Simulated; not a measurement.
# Ge4Sm4, r2SCAN: a self-consistent calculation at fixed positions

Program: an electronic-structure code (development build), plane waves with its own PAW datasets. The cell is a known structure type with other elements put in, at an estimated volume. It was generated, and needn't be a real material.

## Input

Lengths are in Å, energies in eV and positions fractional. Keys for the starting density, mixing and convergence are left out.

```yaml
crystal:
  lattice:
    - [4.45131429, 0.0, 0.0]
    - [2.22565715, -6.72042081, 0.0]
    - [0.0, 0.0, -6.58568083]
  atoms:
    - { symbol: Ge, position: [0.40206, 0.19588, 0.44428] }
    - { symbol: Ge, position: [0.59794, 0.80412, 0.94428] }
    - { symbol: Ge, position: [0.59794, 0.80412, 0.55572] }
    - { symbol: Ge, position: [0.40206, 0.19588, 0.05572] }
    - { symbol: Sm, position: [0.04827, 0.90346, 0.25] }
    - { symbol: Sm, position: [0.95173, 0.09654, 0.75] }
    - { symbol: Sm, position: [0.22565, 0.5487, 0.75] }
    - { symbol: Sm, position: [0.77435, 0.4513, 0.25] }
kpoints:
  mp_grid: { grid: [4, 3, 3], shift: [0.5, 0.5, 0.5] }
magnetization:
  spin_polarized: false
scf:
  occupations: { method: fermi_dirac }
  lower_state_search: standard
hamiltonian:
  pseudopotentials: { kind: paw }
  xc: r2scan
basis:
  ecutwfc: 500
```

## Result

- Free energy: -50231.1401 eV per cell, -6278.8925 eV per atom (its zero depends on the PAW datasets)
- Energy extrapolated to zero smearing: -50230.8321 eV per cell
- Valence electrons: 120
- k-points at the start of the run: 18 (the crystal's symmetry wasn't imposed)
- Spin: not polarised

Electrons near each atom are the smooth valence density's integral over a sphere (radii in Å: Ge 1.40, Sm 1.40). The spheres may overlap, only waves up to 11 Å⁻¹ are summed, and the values aren't ionic charges.

| Atom | Electrons |
|---|---|
| Ge 1 | 13.06 |
| Ge 2 | 13.06 |
| Ge 3 | 13.06 |
| Ge 4 | 13.06 |
| Sm 5 | 13.77 |
| Sm 6 | 13.77 |
| Sm 7 | 13.71 |
| Sm 8 | 13.71 |

Long-wave Fourier components of the smooth valence density, as its integral over the cell times exp(-iG·r), in electrons:

| h k l | d, Å | Re | Im |
|---|---|---|---|
| 0 1 0 | 6.720 | 13.5 | 0.00 |
| 0 1 1 | 4.704 | -8.97 | -0.01 |
| 0 1 -1 | 4.704 | 8.97 | -0.01 |
| 1 1 0 | 4.226 | -12.2 | 0.00 |
| 1 0 0 | 4.226 | -12.2 | 0.00 |
| 1 1 1 | 3.557 | -5.52 | -0.02 |
| 1 1 -1 | 3.557 | 5.52 | -0.02 |
| 1 0 1 | 3.557 | 5.49 | 0.01 |
| 1 0 -1 | 3.557 | -5.49 | 0.01 |
| 0 2 0 | 3.360 | -9.97 | 0.00 |
| 0 0 2 | 3.293 | -6.05 | 0.00 |
| 1 2 0 | 3.158 | 14.2 | 0.00 |
| 1 -1 0 | 3.158 | 14.1 | 0.00 |
| 0 2 1 | 2.993 | 17.9 | 0.01 |

This state isn't known to be the ground state.
